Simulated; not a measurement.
# Cu4Nd4Mg2, a composed functional: a self-consistent calculation at fixed positions

Program: an electronic-structure code (development build), plane waves with its own PAW datasets. The cell is strained, with displaced atoms. It was generated, and needn't be a real material.

## Input

Lengths are in Å, energies in eV and positions fractional. Keys for the starting density, mixing and convergence are left out.

```yaml
crystal:
  lattice:
    - [7.556997, -0.050451, -0.091234]
    - [-0.050451, 7.584169, 0.048495]
    - [-0.045018, 0.023929, 3.76707]
  atoms:
    - { symbol: Cu, position: [0.392805, 0.862723, 0.966491] }
    - { symbol: Cu, position: [0.110988, 0.384349, 0.994897] }
    - { symbol: Cu, position: [0.601373, 0.123043, 0.069596] }
    - { symbol: Cu, position: [0.884888, 0.616612, 0.045665] }
    - { symbol: Nd, position: [0.145578, 0.677222, 0.454222] }
    - { symbol: Nd, position: [0.326485, 0.185045, 0.423746] }
    - { symbol: Nd, position: [0.791921, 0.295183, 0.540624] }
    - { symbol: Nd, position: [0.713026, 0.834063, 0.549561] }
    - { symbol: Mg, position: [0.995508, 0.995542, 0.93916] }
    - { symbol: Mg, position: [0.492355, 0.490933, 0.922332] }
kpoints:
  mp_grid: { grid: [3, 3, 5], shift: [0.5, 0.5, 0.5] }
magnetization:
  spin_polarized: false
scf:
  occupations: { method: fermi_dirac }
  lower_state_search: "off"
hamiltonian:
  pseudopotentials: { kind: paw }
  xc: { exchange: rpw86, correlation: vwn5 }
basis:
  ecutwfc: 420
```

## Result

- Free energy: -60469.5644 eV per cell, -6046.9564 eV per atom (its zero depends on the PAW datasets)
- Energy extrapolated to zero smearing: -60468.7403 eV per cell
- Valence electrons: 152
- k-points at the start of the run: 23
- Spin: not polarised

Electrons near each atom are the smooth valence density's integral over a sphere (radii in Å: Cu 1.40, Nd 1.40, Mg 1.40). The spheres may overlap, only waves up to 11 Å⁻¹ are summed, and the values aren't ionic charges.

| Atom | Electrons |
|---|---|
| Cu 1 | 18.56 |
| Cu 2 | 18.66 |
| Cu 3 | 18.87 |
| Cu 4 | 18.80 |
| Nd 5 | 11.69 |
| Nd 6 | 11.70 |
| Nd 7 | 11.71 |
| Nd 8 | 11.66 |
| Mg 9 | 9.10 |
| Mg 10 | 9.01 |

Long-wave Fourier components of the smooth valence density, as its integral over the cell times exp(-iG·r), in electrons:

| h k l | d, Å | Re | Im |
|---|---|---|---|
| 0 1 0 | 7.583 | -0.05 | -0.50 |
| 1 0 0 | 7.555 | 0.93 | 2.82 |
| 1 -1 0 | 5.388 | -28.0 | -2.52 |
| 1 1 0 | 5.317 | -27.6 | 8.80 |
| 0 2 0 | 3.792 | -5.03 | 0.23 |
| 2 0 0 | 3.777 | 6.98 | 0.89 |
| 0 0 1 | 3.766 | 44.0 | -2.39 |
| 1 -2 0 | 3.407 | -15.7 | 1.25 |
| 1 0 -1 | 3.403 | -1.62 | -3.15 |
| 2 -1 0 | 3.399 | 22.8 | 0.46 |
| 0 1 1 | 3.390 | -8.50 | 1.43 |
| 1 2 0 | 3.371 | 21.7 | -1.30 |
| 2 1 0 | 3.364 | -23.6 | 3.23 |
| 0 1 -1 | 3.356 | 1.67 | 1.83 |

This state isn't known to be the ground state.
